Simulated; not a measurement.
# Co2AgF10, r2SCAN: a self-consistent calculation at fixed positions

Program: an electronic-structure code (development build), plane waves with its own PAW datasets. The cell is a crystal's, with a point defect. It was generated, and needn't be a real material.

## Input

Lengths are in Å, energies in eV and positions fractional. Keys for the starting density, mixing and convergence are left out.

```yaml
crystal:
  lattice:
    - [3.732343, 4.031354, 0.069963]
    - [3.462483, -3.774018, -0.077893]
    - [3.269145, -0.014531, -6.708818]
  atoms:
    - { symbol: Co, position: [0.995941, 0.969831, 0.000728], spin: 3.0 }
    - { symbol: Co, position: [0.037005, 0.027378, 0.48997], spin: -3.0 }
    - { symbol: Ag, position: [0.487379, 0.49489, 0.526254] }
    - { symbol: F, position: [0.937141, 0.059637, 0.744051] }
    - { symbol: F, position: [0.020733, 0.942747, 0.254411] }
    - { symbol: F, position: [0.326586, 0.309696, 0.361197] }
    - { symbol: F, position: [0.672725, 0.681357, 0.123955] }
    - { symbol: F, position: [0.69605, 0.702676, 0.575156] }
    - { symbol: F, position: [0.273296, 0.323998, 0.883636] }
    - { symbol: F, position: [0.189959, 0.736482, 0.576687] }
    - { symbol: F, position: [0.241233, 0.748951, 0.956414] }
    - { symbol: F, position: [0.80143, 0.273734, 0.407382] }
    - { symbol: F, position: [0.710174, 0.206487, 0.083018] }
kpoints:
  mp_grid: { grid: [4, 4, 3], shift: [0.0, 0.5, 0.5] }
magnetization:
  spin_polarized: true
scf:
  occupations: { method: fermi_dirac }
hamiltonian:
  pseudopotentials: { kind: paw }
  xc: r2scan
basis:
  ecutwfc: 500
```

## Result

- Free energy: -25953.8659 eV per cell, -1996.4512 eV per atom (its zero depends on the PAW datasets)
- Energy extrapolated to zero smearing: -25953.7982 eV per cell
- Valence electrons: 123
- k-points at the start of the run: 24
- Spin: collinear
- Total spin moment of the cell: about 1.9 μB

Electrons near each atom are the smooth valence density's integral over a sphere (radii in Å: Co 1.39, Ag 1.40, F 0.96). The spheres may overlap, only waves up to 11 Å⁻¹ are summed, and the values aren't ionic charges. The spin moments are the program's own, from other spheres that don't overlap.

| Atom | Electrons | Spin moment, μB |
|---|---|---|
| Co 1 | 16.59 | 3.18 |
| Co 2 | 17.04 | -2.94 |
| Ag 3 | 18.48 | 0.21 |
| F 4 | 6.73 | 0.01 |
| F 5 | 6.73 | 0.07 |
| F 6 | 6.69 | -0.17 |
| F 7 | 6.56 | 0.42 |
| F 8 | 6.87 | 0.07 |
| F 9 | 6.60 | 0.28 |
| F 10 | 6.71 | -0.17 |
| F 11 | 6.58 | 0.43 |
| F 12 | 6.65 | -0.12 |
| F 13 | 6.48 | 0.54 |

Long-wave Fourier components of the smooth valence density, as its integral over the cell times exp(-iG·r), in electrons:

| h k l | d, Å | Re | Im |
|---|---|---|---|
| 0 0 1 | 6.702 | -16.9 | -2.70 |
| 1 0 0 | 5.174 | 19.4 | -3.01 |
| 1 0 1 | 4.955 | 20.4 | 1.46 |
| 0 1 0 | 4.782 | 15.0 | 0.12 |
| 0 1 1 | 4.759 | 10.6 | 1.11 |
| 1 -1 0 | 3.893 | 50.8 | 0.01 |
| 1 1 1 | 3.587 | -12.9 | 8.94 |
| 1 0 -1 | 3.569 | 1.93 | 1.78 |
| 1 -1 -1 | 3.424 | -8.24 | 0.05 |
| 0 1 -1 | 3.374 | 19.9 | 6.75 |
| 1 0 2 | 3.359 | 20.9 | 3.19 |
| 0 0 2 | 3.351 | 42.9 | -3.25 |
| 0 1 2 | 3.350 | 23.0 | 9.73 |
| 1 -1 1 | 3.311 | -21.9 | 0.32 |

This state isn't known to be the ground state.
